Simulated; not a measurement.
# Cu2O4H4, a composed functional: a self-consistent calculation at fixed positions

Program: an electronic-structure code (development build), plane waves with its own PAW datasets. The cell is a slab in vacuum. It was generated, and needn't be a real material.

## Input

Lengths are in Å, energies in eV and positions fractional. Keys for the starting density, mixing and convergence are left out.

```yaml
crystal:
  lattice:
    - [2.999693, 0.0, 0.0]
    - [-1.561062, -7.473419, 0.0]
    - [0.0, 0.0, 11.954348]
  atoms:
    - { symbol: Cu, position: [0.738864, 0.575204, 0.057446] }
    - { symbol: Cu, position: [0.089315, 0.177468, 0.119391] }
    - { symbol: O, position: [0.353807, 0.681403, 0.134335] }
    - { symbol: O, position: [0.526, 0.060411, 0.044708] }
    - { symbol: O, position: [0.016048, 0.966021, 0.270491] }
    - { symbol: O, position: [0.685507, 0.334102, 0.175763] }
    - { symbol: H, position: [0.383039, 0.679422, 0.213014] }
    - { symbol: H, position: [0.453233, 0.929676, 0.059468] }
    - { symbol: H, position: [0.938899, 0.864686, 0.204841] }
    - { symbol: H, position: [0.729632, 0.425956, 0.232993] }
kpoints:
  mp_grid: { grid: [6, 3, 1], shift: [0.5, 0.5, 0.0] }
magnetization:
  spin_polarized: false
scf:
  occupations: { method: fermi_dirac, width: 0.137 }
  lower_state_search: "off"
hamiltonian:
  pseudopotentials: { kind: paw }
  xc: { exchange: r2scan, correlation: pbesol }
total_charge: -2
basis:
  ecutwfc: 500
```

## Result

- Free energy: -15609.8366 eV per cell, -1560.9837 eV per atom (its zero depends on the PAW datasets)
- Energy extrapolated to zero smearing: -15609.7059 eV per cell
- Valence electrons: 68
- k-points at the start of the run: 9
- Spin: not polarised

Electrons near each atom are the smooth valence density's integral over a sphere (radii in Å: Cu 1.40, O 0.95, H 0.66). The spheres may overlap, only waves up to 11 Å⁻¹ are summed, and the values aren't ionic charges.

| Atom | Electrons |
|---|---|
| Cu 1 | 18.81 |
| Cu 2 | 18.88 |
| O 3 | 5.97 |
| O 4 | 5.87 |
| O 5 | 5.64 |
| O 6 | 5.89 |
| H 7 | 1.12 |
| H 8 | 1.00 |
| H 9 | 0.83 |
| H 10 | 1.07 |

Long-wave Fourier components of the smooth valence density, as its integral over the cell times exp(-iG·r), in electrons:

| h k l | d, Å | Re | Im |
|---|---|---|---|
| 0 0 1 | 11.954 | 44.2 | -39.8 |
| 0 1 0 | 7.473 | -2.00 | -7.20 |
| 0 1 1 | 6.337 | -13.7 | -6.91 |
| 0 1 -1 | 6.337 | -0.17 | -1.94 |
| 0 0 2 | 5.977 | 8.01 | -42.3 |
| 0 1 2 | 4.668 | -18.3 | 9.05 |
| 0 1 -2 | 4.668 | 0.63 | -1.92 |
| 0 0 3 | 3.985 | -7.17 | -26.7 |
| 0 2 0 | 3.737 | 2.58 | -24.9 |
| 0 2 1 | 3.567 | -8.13 | -22.2 |
| 0 2 -1 | 3.567 | 11.3 | -26.7 |
| 0 1 3 | 3.516 | -4.97 | 19.1 |
| 0 1 -3 | 3.516 | 2.47 | 3.27 |
| 0 2 2 | 3.168 | -14.9 | -9.52 |

This state isn't known to be the ground state.
